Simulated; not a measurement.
# GdS2Na, PBE: a self-consistent calculation at fixed positions

Program: an electronic-structure code (development build), plane waves with its own PAW datasets. The cell is strained, with displaced atoms. It was generated, and needn't be a real material.

## Input

Lengths are in Å, energies in eV and positions fractional. Keys for the starting density, mixing and convergence are left out.

```yaml
crystal:
  lattice:
    - [4.074884, -0.033412, 0.013956]
    - [-2.066378, 3.631205, 0.034716]
    - [0.042392, -2.32997, 6.800879]
  atoms:
    - { symbol: Gd, position: [0.034676, 0.009228, 0.014264], spin: 7, spin_axis: [1.0, 0.0, 0.0] }
    - { symbol: S, position: [0.22838, 0.545154, 0.7759] }
    - { symbol: S, position: [0.704858, 0.477523, 0.228199] }
    - { symbol: Na, position: [0.530778, 0.02161, 0.504973] }
kpoints:
  mp_grid: { grid: [5, 5, 3], shift: [0.5, 0.0, 0.5] }
magnetization:
  noncollinear: true
  spin_orbit: false
  spin_spiral: { q: [0.38, 0.225, 0.455] }
scf:
  occupations: { method: fermi_dirac }
hamiltonian:
  pseudopotentials: { kind: paw }
  xc: pbe
basis:
  ecutwfc: 420
```

## Result

- Free energy: -12629.9094 eV per cell, -3157.4773 eV per atom (its zero depends on the PAW datasets)
- Energy extrapolated to zero smearing: -12629.9093 eV per cell
- Valence electrons: 39
- k-points at the start of the run: 38
- Spin: spinor wavefunctions

Electrons near each atom are the smooth valence density's integral over a sphere (radii in Å: Gd 1.40, S 1.32, Na 1.40). The spheres may overlap, only waves up to 11 Å⁻¹ are summed, and the values aren't ionic charges. The spin moments are the program's own, under a smooth weight round each atom that overlaps its neighbours', so an atom can show some of a neighbour's spin and they needn't add up to the total. Each is in the spiral's frame at its atom.

| Atom | Electrons | Spin moment (x, y, z), μB |
|---|---|---|
| Gd 1 | 15.66 | 6.64, 0.00, 0.00 |
| S 2 | 5.34 | 0.00, 0.00, 0.00 |
| S 3 | 5.39 | -0.01, 0.00, 0.00 |
| Na 4 | 8.20 | 0.00, 0.00, 0.00 |

Long-wave Fourier components of the smooth valence density, as its integral over the cell times exp(-iG·r), in electrons:

| h k l | d, Å | Re | Im |
|---|---|---|---|
| 0 0 1 | 6.827 | 8.96 | -1.13 |
| 0 1 -1 | 3.544 | 5.18 | 1.08 |
| 1 -1 0 | 3.524 | 3.60 | -1.75 |
| 1 0 0 | 3.484 | 3.95 | -1.27 |
| 0 1 0 | 3.433 | 11.9 | -1.15 |
| 0 0 2 | 3.414 | 12.0 | -2.34 |
| 1 -1 1 | 3.369 | 11.7 | -5.20 |
| 1 0 -1 | 3.315 | 11.8 | -3.99 |
| 1 -1 -1 | 2.938 | 21.5 | 0.57 |
| 1 0 1 | 2.927 | 21.0 | -3.54 |
| 0 1 -2 | 2.920 | 21.8 | 0.52 |
| 0 1 1 | 2.742 | 1.53 | -0.20 |
| 1 -1 2 | 2.686 | 1.87 | -2.59 |
| 1 0 -2 | 2.649 | 2.09 | 0.21 |

This state isn't known to be the ground state.
